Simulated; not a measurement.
# SnAuMg, a composed functional: a self-consistent calculation at fixed positions

Program: an electronic-structure code (development build), plane waves with its own PAW datasets. The cell matches entry 7209392 of the Crystallography Open Database, at 1.030 times its volume per atom.

## Input

Lengths are in Å, energies in eV and positions fractional. Keys for the starting density, mixing and convergence are left out.

```yaml
crystal:
  lattice:
    - [0.0, 3.237207, 3.237207]
    - [3.237207, 0.0, 3.237207]
    - [3.237207, 3.237207, 0.0]
  atoms:
    - { symbol: Sn, position: [0.0, 0.0, 0.0] }
    - { symbol: Au, position: [0.25, 0.25, 0.25] }
    - { symbol: Mg, position: [0.5, 0.5, 0.5] }
kpoints:
  mp_grid: { grid: [3, 3, 3], shift: [0, 0, 0] }
magnetization:
  spin_polarized: false
scf:
  occupations: { method: fermi_dirac, width: 0.0232 }
hamiltonian:
  pseudopotentials: { kind: paw }
  xc: { exchange: pbe, correlation: pbe, exx: { coeff: 0.155 } }
basis:
  ecutwfc: 420
```

## Result

The hybrid ran on the mesh above. Its free energy and density were then corrected to a 5×5×5 mesh, by adding the change that a PBE run showed between the two meshes.

- Free energy: -21101.0994 eV per cell, -7033.6998 eV per atom (its zero depends on the PAW datasets)
- Valence electrons: 43
- k-points at the start of the run: 4
- Spin: not polarised

Electrons near each atom are the smooth valence density's integral over a sphere (radii in Å: Sn 1.40, Au 1.40, Mg 1.40). The spheres may overlap, only waves up to 11 Å⁻¹ are summed, and the values aren't ionic charges.

| Atom | Electrons |
|---|---|
| Sn 1 | 12.27 |
| Au 2 | 18.01 |
| Mg 3 | 8.91 |

Long-wave Fourier components of the smooth valence density, as its integral over the cell times exp(-iG·r), in electrons:

| h k l | d, Å | Re | Im |
|---|---|---|---|
| 0 0 1 | 3.738 | 1.88 | -13.8 |
| 0 1 0 | 3.738 | 1.88 | -13.8 |
| 1 0 0 | 3.738 | 1.88 | -13.8 |
| 1 1 1 | 3.738 | 1.88 | 13.8 |
| 0 1 1 | 3.237 | 3.46 | 0.00 |
| 1 0 1 | 3.237 | 3.46 | 0.00 |
| 1 1 0 | 3.237 | 3.46 | 0.00 |
| 0 1 -1 | 2.289 | 21.0 | 0.00 |
| 1 0 -1 | 2.289 | 21.0 | 0.00 |
| 1 1 2 | 2.289 | 21.0 | 0.00 |
| 1 2 1 | 2.289 | 21.0 | 0.00 |
| 1 -1 0 | 2.289 | 21.0 | 0.00 |
| 2 1 1 | 2.289 | 21.0 | 0.00 |
| 1 2 2 | 1.952 | -0.62 | -6.65 |

This state isn't known to be the ground state.
